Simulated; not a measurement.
# Sb2Au6Se6, r2SCAN: a self-consistent calculation at fixed positions

Program: an electronic-structure code (development build), plane waves with its own PAW datasets. The cell is a known structure type with other elements put in, at an estimated volume. It was generated, and needn't be a real material.

## Input

Lengths are in Å, energies in eV and positions fractional. Keys for the starting density, mixing and convergence are left out.

```yaml
crystal:
  lattice:
    - [5.737723, 3.312673, 3.017845]
    - [-5.737723, 3.312673, 3.017845]
    - [0.0, -6.625356, 3.017845]
  atoms:
    - { symbol: Sb, position: [0.0, 0.0, 0.0] }
    - { symbol: Sb, position: [0.5, 0.5, 0.5] }
    - { symbol: Au, position: [0.46, 0.265, 0.905] }
    - { symbol: Au, position: [0.905, 0.46, 0.265] }
    - { symbol: Au, position: [0.265, 0.905, 0.46] }
    - { symbol: Au, position: [0.405, 0.765, 0.96] }
    - { symbol: Au, position: [0.765, 0.96, 0.405] }
    - { symbol: Au, position: [0.96, 0.405, 0.765] }
    - { symbol: Se, position: [0.575, 0.24, 0.25] }
    - { symbol: Se, position: [0.25, 0.575, 0.24] }
    - { symbol: Se, position: [0.24, 0.25, 0.575] }
    - { symbol: Se, position: [0.75, 0.74, 0.075] }
    - { symbol: Se, position: [0.74, 0.075, 0.75] }
    - { symbol: Se, position: [0.075, 0.75, 0.74] }
kpoints:
  mp_grid: { grid: [3, 3, 3], shift: [0.0, 0.0, 0.0] }
magnetization:
  spin_polarized: false
scf:
  occupations: { method: fermi_dirac }
  lower_state_search: "off"
hamiltonian:
  pseudopotentials: { kind: paw }
  xc: r2scan
basis:
  ecutwfc: 500
```

## Result

- Free energy: -124848.7446 eV per cell, -8917.7675 eV per atom (its zero depends on the PAW datasets)
- Energy extrapolated to zero smearing: -124848.7444 eV per cell
- Valence electrons: 240
- k-points at the start of the run: 6
- Spin: not polarised

Electrons near each atom are the smooth valence density's integral over a sphere (radii in Å: Sb 1.40, Au 1.40, Se 1.40). The spheres may overlap, only waves up to 11 Å⁻¹ are summed, and the values aren't ionic charges.

| Atom | Electrons |
|---|---|
| Sb 1 | 13.09 |
| Sb 2 | 13.09 |
| Au 3 | 17.83 |
| Au 4 | 17.83 |
| Au 5 | 17.83 |
| Au 6 | 17.83 |
| Au 7 | 17.83 |
| Au 8 | 17.83 |
| Se 9 | 15.14 |
| Se 10 | 15.14 |
| Se 11 | 15.14 |
| Se 12 | 15.14 |
| Se 13 | 15.14 |
| Se 14 | 15.14 |

Long-wave Fourier components of the smooth valence density, as its integral over the cell times exp(-iG·r), in electrons:

| h k l | d, Å | Re | Im |
|---|---|---|---|
| 0 1 -1 | 5.738 | -14.8 | 0.00 |
| 1 0 -1 | 5.738 | -14.8 | 0.00 |
| 1 -1 0 | 5.738 | -14.8 | 0.00 |
| 0 1 1 | 4.120 | 8.08 | 25.9 |
| 1 0 1 | 4.120 | 8.08 | 25.9 |
| 1 1 0 | 4.120 | 8.08 | 25.9 |
| 0 1 -2 | 3.470 | 33.3 | 10.8 |
| 0 2 -1 | 3.470 | -33.3 | 10.8 |
| 1 -2 0 | 3.470 | 33.3 | 10.8 |
| 1 0 -2 | 3.470 | -33.3 | -10.8 |
| 2 0 -1 | 3.470 | 33.3 | -10.8 |
| 2 -1 0 | 3.470 | -33.3 | 10.8 |
| 0 0 2 | 3.346 | -6.70 | 19.5 |
| 0 2 0 | 3.346 | -6.70 | 19.5 |

This state isn't known to be the ground state.
